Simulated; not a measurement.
# HgEr8, r2SCAN: a self-consistent calculation at fixed positions

Program: an electronic-structure code (development build), plane waves with its own PAW datasets. The system is an isolated atom, molecule or cluster in a periodic box.

## Input

Lengths are in Å, energies in eV and positions fractional. Keys for the starting density, mixing and convergence are left out.

```yaml
crystal:
  lattice:
    - [13.006, 0.0, 0.0]
    - [0.0, 13.006, 0.0]
    - [0.0, 0.0, 13.006]
  atoms:
    - { symbol: Hg, position: [0.5, 0.5, 0.5] }
    - { symbol: Er, position: [0.365832995, 0.365832995, 0.365832995] }
    - { symbol: Er, position: [0.365832995, 0.365832995, 0.634167005] }
    - { symbol: Er, position: [0.365832995, 0.634167005, 0.365832995] }
    - { symbol: Er, position: [0.365832995, 0.634167005, 0.634167005] }
    - { symbol: Er, position: [0.634167005, 0.365832995, 0.365832995] }
    - { symbol: Er, position: [0.634167005, 0.365832995, 0.634167005] }
    - { symbol: Er, position: [0.634167005, 0.634167005, 0.365832995] }
    - { symbol: Er, position: [0.634167005, 0.634167005, 0.634167005] }
kpoints:
  mp_grid: { grid: [1, 1, 1], shift: [0.0, 0.0, 0.0] }
magnetization:
  spin_polarized: false
scf:
  occupations: { method: cold, width: 0.0838 }
  lower_state_search: standard
hamiltonian:
  pseudopotentials: { kind: paw }
  xc: r2scan
basis:
  ecutwfc: 500
```

## Result

- Free energy: -110587.5251 eV per cell, -12287.5028 eV per atom (its zero depends on the PAW datasets)
- Energy extrapolated to zero smearing: -110587.4261 eV per cell
- Valence electrons: 196
- k-points at the start of the run: 1
- Spin: not polarised

Electrons near each atom are the smooth valence density's integral over a sphere (radii in Å: Hg 1.40, Er 1.40). The spheres may overlap, only waves up to 11 Å⁻¹ are summed, and the values aren't ionic charges.

| Atom | Electrons |
|---|---|
| Hg 1 | 18.90 |
| Er 2 | 19.95 |
| Er 3 | 19.95 |
| Er 4 | 19.95 |
| Er 5 | 19.95 |
| Er 6 | 19.95 |
| Er 7 | 19.95 |
| Er 8 | 19.95 |
| Er 9 | 19.95 |

Long-wave Fourier components of the smooth valence density, as its integral over the cell times exp(-iG·r), in electrons:

| h k l | d, Å | Re | Im |
|---|---|---|---|
| 0 0 1 | 13.006 | -133 | 0.00 |
| 0 1 0 | 13.006 | -133 | 0.00 |
| 1 0 0 | 13.006 | -133 | 0.00 |
| 0 1 1 | 9.197 | 92.5 | 0.00 |
| 0 1 -1 | 9.197 | 92.5 | 0.00 |
| 1 0 1 | 9.197 | 92.5 | 0.00 |
| 1 0 -1 | 9.197 | 92.5 | 0.00 |
| 1 1 0 | 9.197 | 92.5 | 0.00 |
| 1 -1 0 | 9.197 | 92.5 | 0.00 |
| 1 1 1 | 7.509 | -66.1 | 0.00 |
| 1 1 -1 | 7.509 | -66.1 | 0.00 |
| 1 -1 1 | 7.509 | -66.1 | 0.00 |
| 1 -1 -1 | 7.509 | -66.1 | 0.00 |
| 0 0 2 | 6.503 | 0.70 | 0.00 |

This state isn't known to be the ground state.
